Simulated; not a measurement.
# Ni4O2Cl4, a composed functional: a self-consistent calculation at fixed positions

Program: an electronic-structure code (development build), plane waves with its own PAW datasets. The cell is disordered. It was generated, and needn't be a real material.

## Input

Lengths are in Å, energies in eV and positions fractional. Keys for the starting density, mixing and convergence are left out.

```yaml
crystal:
  lattice:
    - [6.473061, -0.328842, 0.158969]
    - [1.278336, 5.57025, -0.275764]
    - [-0.236822, 0.064641, 4.523752]
  atoms:
    - { symbol: Ni, position: [0.529411, 0.595905, 0.612699] }
    - { symbol: Ni, position: [0.139143, 0.445295, 0.742725] }
    - { symbol: Ni, position: [0.876121, 0.515914, 0.236242] }
    - { symbol: Ni, position: [0.463878, 0.086975, 0.53538] }
    - { symbol: O, position: [0.346686, 0.763102, 0.055065] }
    - { symbol: O, position: [0.966065, 0.866694, 0.573322] }
    - { symbol: Cl, position: [0.809855, 0.220494, 0.779908] }
    - { symbol: Cl, position: [0.086653, 0.071871, 0.164945] }
    - { symbol: Cl, position: [0.480475, 0.369805, 0.094281] }
    - { symbol: Cl, position: [0.649318, 0.911403, 0.030796] }
kpoints:
  mp_grid: { grid: [3, 3, 4], shift: [0.5, 0.5, 0.5] }
magnetization:
  spin_polarized: false
scf:
  occupations: { method: fermi_dirac }
  lower_state_search: "off"
hamiltonian:
  pseudopotentials: { kind: paw }
  xc: { exchange: rpbe, correlation: lda }
basis:
  ecutwfc: 420
```

## Result

- Free energy: -29046.4201 eV per cell, -2904.6420 eV per atom (its zero depends on the PAW datasets)
- Energy extrapolated to zero smearing: -29046.0920 eV per cell
- Valence electrons: 112
- k-points at the start of the run: 18
- Spin: not polarised

Electrons near each atom are the smooth valence density's integral over a sphere (radii in Å: Ni 1.38, O 0.95, Cl 1.28). The spheres may overlap, only waves up to 11 Å⁻¹ are summed, and the values aren't ionic charges.

| Atom | Electrons |
|---|---|
| Ni 1 | 16.99 |
| Ni 2 | 16.91 |
| Ni 3 | 16.95 |
| Ni 4 | 16.96 |
| O 5 | 5.34 |
| O 6 | 5.32 |
| Cl 7 | 6.20 |
| Cl 8 | 6.08 |
| Cl 9 | 6.22 |
| Cl 10 | 6.17 |

Long-wave Fourier components of the smooth valence density, as its integral over the cell times exp(-iG·r), in electrons:

| h k l | d, Å | Re | Im |
|---|---|---|---|
| 1 0 0 | 6.385 | -9.83 | 1.29 |
| 0 1 0 | 5.631 | -19.9 | -2.67 |
| 1 1 0 | 4.636 | -16.7 | -6.04 |
| 0 0 1 | 4.525 | -13.5 | 11.0 |
| 1 -1 0 | 3.904 | -8.09 | 1.29 |
| 1 0 -1 | 3.728 | 1.43 | 9.74 |
| 1 0 1 | 3.656 | 27.7 | -8.74 |
| 0 1 -1 | 3.601 | -6.77 | 5.29 |
| 0 1 1 | 3.458 | 0.80 | -3.84 |
| 1 1 -1 | 3.321 | 19.9 | -5.52 |
| 2 0 0 | 3.192 | 27.3 | 3.97 |
| 1 1 1 | 3.161 | -6.61 | 1.43 |
| 2 1 0 | 3.007 | 0.34 | 5.83 |
| 1 -1 1 | 2.980 | -29.3 | 15.1 |

This state isn't known to be the ground state.
